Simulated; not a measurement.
# Ti2I6, PBEsol with spin-orbit coupling: a self-consistent calculation at fixed positions

Program: an electronic-structure code (development build), plane waves with its own PAW datasets. The cell is a crystal's, with a point defect. It was generated, and needn't be a real material.

## Input

Lengths are in Å, energies in eV and positions fractional. Keys for the starting density, mixing and convergence are left out.

```yaml
crystal:
  lattice:
    - [7.446545, 0.048027, 0.020045]
    - [-3.68168, 6.403627, -0.035927]
    - [0.018273, -0.027268, 6.617704]
  atoms:
    - { symbol: Ti, position: [0.302872, 0.983419, 0.267901] }
    - { symbol: I, position: [0.311402, 0.308613, 0.744718] }
    - { symbol: I, position: [0.989193, 0.320649, 0.261255] }
    - { symbol: I, position: [0.688296, 0.009513, 0.758584] }
    - { symbol: I, position: [0.706572, 0.695399, 0.256519] }
    - { symbol: I, position: [0.016888, 0.687484, 0.741678] }
    - { symbol: Ti, position: [0.990497, 0.976179, 0.003112] }
    - { symbol: I, position: [0.002467, 0.001404, 0.492089] }
kpoints:
  mp_grid: { grid: [3, 3, 3], shift: [0.0, 0.5, 0.0] }
magnetization:
  noncollinear: true
  spin_orbit: true
scf:
  occupations: { method: fermi_dirac }
hamiltonian:
  pseudopotentials: { kind: paw_fr }
  xc: pbesol
basis:
  ecutwfc: 420
```

## Result

- Free energy: -49555.9856 eV per cell, -6194.4982 eV per atom (its zero depends on the PAW datasets)
- Energy extrapolated to zero smearing: -49555.7787 eV per cell
- Valence electrons: 126
- k-points at the start of the run: 14
- Spin: spinor wavefunctions, with every site's spin moment under 0.01 μB

Electrons near each atom are the smooth valence density's integral over a sphere (radii in Å: Ti 1.40, I 1.40). The spheres may overlap, only waves up to 11 Å⁻¹ are summed, and the values aren't ionic charges.

| Atom | Electrons |
|---|---|
| Ti 1 | 10.48 |
| I 2 | 15.07 |
| I 3 | 15.08 |
| I 4 | 15.12 |
| I 5 | 15.14 |
| I 6 | 15.08 |
| Ti 7 | 10.68 |
| I 8 | 15.19 |

Long-wave Fourier components of the smooth valence density, as its integral over the cell times exp(-iG·r), in electrons:

| h k l | d, Å | Re | Im |
|---|---|---|---|
| 0 0 1 | 6.617 | -7.58 | 3.84 |
| 1 0 0 | 6.480 | 36.5 | 4.39 |
| 0 1 0 | 6.427 | 27.8 | 2.01 |
| 1 -1 0 | 6.407 | 29.7 | 1.65 |
| 1 0 1 | 4.631 | 1.28 | -2.35 |
| 0 1 -1 | 4.630 | -5.62 | -2.14 |
| 1 0 -1 | 4.628 | -11.4 | 6.92 |
| 1 -1 1 | 4.624 | -1.77 | -2.12 |
| 0 1 1 | 4.592 | -0.81 | 5.08 |
| 1 -1 -1 | 4.583 | -6.02 | 3.37 |
| 1 1 0 | 3.735 | -11.7 | 6.01 |
| 2 -1 0 | 3.723 | -14.3 | -3.14 |
| 1 -2 0 | 3.693 | -13.2 | 0.76 |
| 0 0 2 | 3.309 | -43.4 | 4.24 |

A later search on this cell and these settings reached a lower state, so the state above isn't the ground state.
